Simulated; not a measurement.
# Pd4In2Dy2, PBE: a self-consistent calculation at fixed positions

Program: an electronic-structure code (development build), plane waves with its own PAW datasets. The cell is strained, with displaced atoms. It was generated, and needn't be a real material.

## Input

Lengths are in Å, energies in eV and positions fractional. Keys for the starting density, mixing and convergence are left out.

```yaml
crystal:
  lattice:
    - [-6.650168, 3.357798, 3.351542]
    - [3.318724, 0.002926, 3.335896]
    - [3.327362, 3.368065, -0.005712]
  atoms:
    - { symbol: Pd, position: [0.117076, 0.443763, 0.319208] }
    - { symbol: Pd, position: [0.640176, 0.856259, 0.839654] }
    - { symbol: Pd, position: [0.400946, 0.143408, 0.139304] }
    - { symbol: Pd, position: [0.906075, 0.641073, 0.600005] }
    - { symbol: In, position: [0.019186, 0.051709, 0.954549] }
    - { symbol: In, position: [0.525005, 0.509557, 0.490762] }
    - { symbol: Dy, position: [0.274157, 0.797986, 0.735812] }
    - { symbol: Dy, position: [0.760862, 0.29901, 0.225044] }
kpoints:
  mp_grid: { grid: [3, 5, 5], shift: [0.5, 0.5, 0.0] }
magnetization:
  spin_polarized: false
scf:
  occupations: { method: fermi_dirac }
  lower_state_search: "off"
hamiltonian:
  pseudopotentials: { kind: paw }
  xc: pbe
basis:
  ecutwfc: 420
```

## Result

- Free energy: -60295.8526 eV per cell, -7536.9816 eV per atom (its zero depends on the PAW datasets)
- Energy extrapolated to zero smearing: -60295.0422 eV per cell
- Valence electrons: 138
- k-points at the start of the run: 38
- Spin: not polarised

Electrons near each atom are the smooth valence density's integral over a sphere (radii in Å: Pd 1.40, In 1.40, Dy 1.40). The spheres may overlap, only waves up to 11 Å⁻¹ are summed, and the values aren't ionic charges.

| Atom | Electrons |
|---|---|
| Pd 1 | 17.35 |
| Pd 2 | 17.40 |
| Pd 3 | 17.36 |
| Pd 4 | 17.36 |
| In 5 | 11.60 |
| In 6 | 11.59 |
| Dy 7 | 18.03 |
| Dy 8 | 18.12 |

Long-wave Fourier components of the smooth valence density, as its integral over the cell times exp(-iG·r), in electrons:

| h k l | d, Å | Re | Im |
|---|---|---|---|
| 1 0 0 | 7.723 | 0.60 | 1.84 |
| 0 0 1 | 4.055 | -0.13 | -1.18 |
| 0 1 0 | 4.026 | -5.24 | 3.63 |
| 1 -1 -1 | 4.014 | 8.27 | -3.04 |
| 1 0 -1 | 3.867 | -8.83 | 0.84 |
| 2 0 0 | 3.862 | -2.77 | -0.02 |
| 0 1 1 | 3.858 | -16.3 | 4.45 |
| 1 -1 0 | 3.854 | -16.4 | -6.56 |
| 1 0 1 | 3.365 | -5.52 | -1.99 |
| 1 1 0 | 3.341 | -8.16 | -4.73 |
| 2 -1 -1 | 3.324 | -4.10 | 5.84 |
| 1 1 1 | 3.075 | 6.70 | -1.22 |
| 2 0 -1 | 3.066 | -3.55 | -1.19 |
| 2 -1 0 | 3.064 | -5.96 | 8.34 |

This state isn't known to be the ground state.
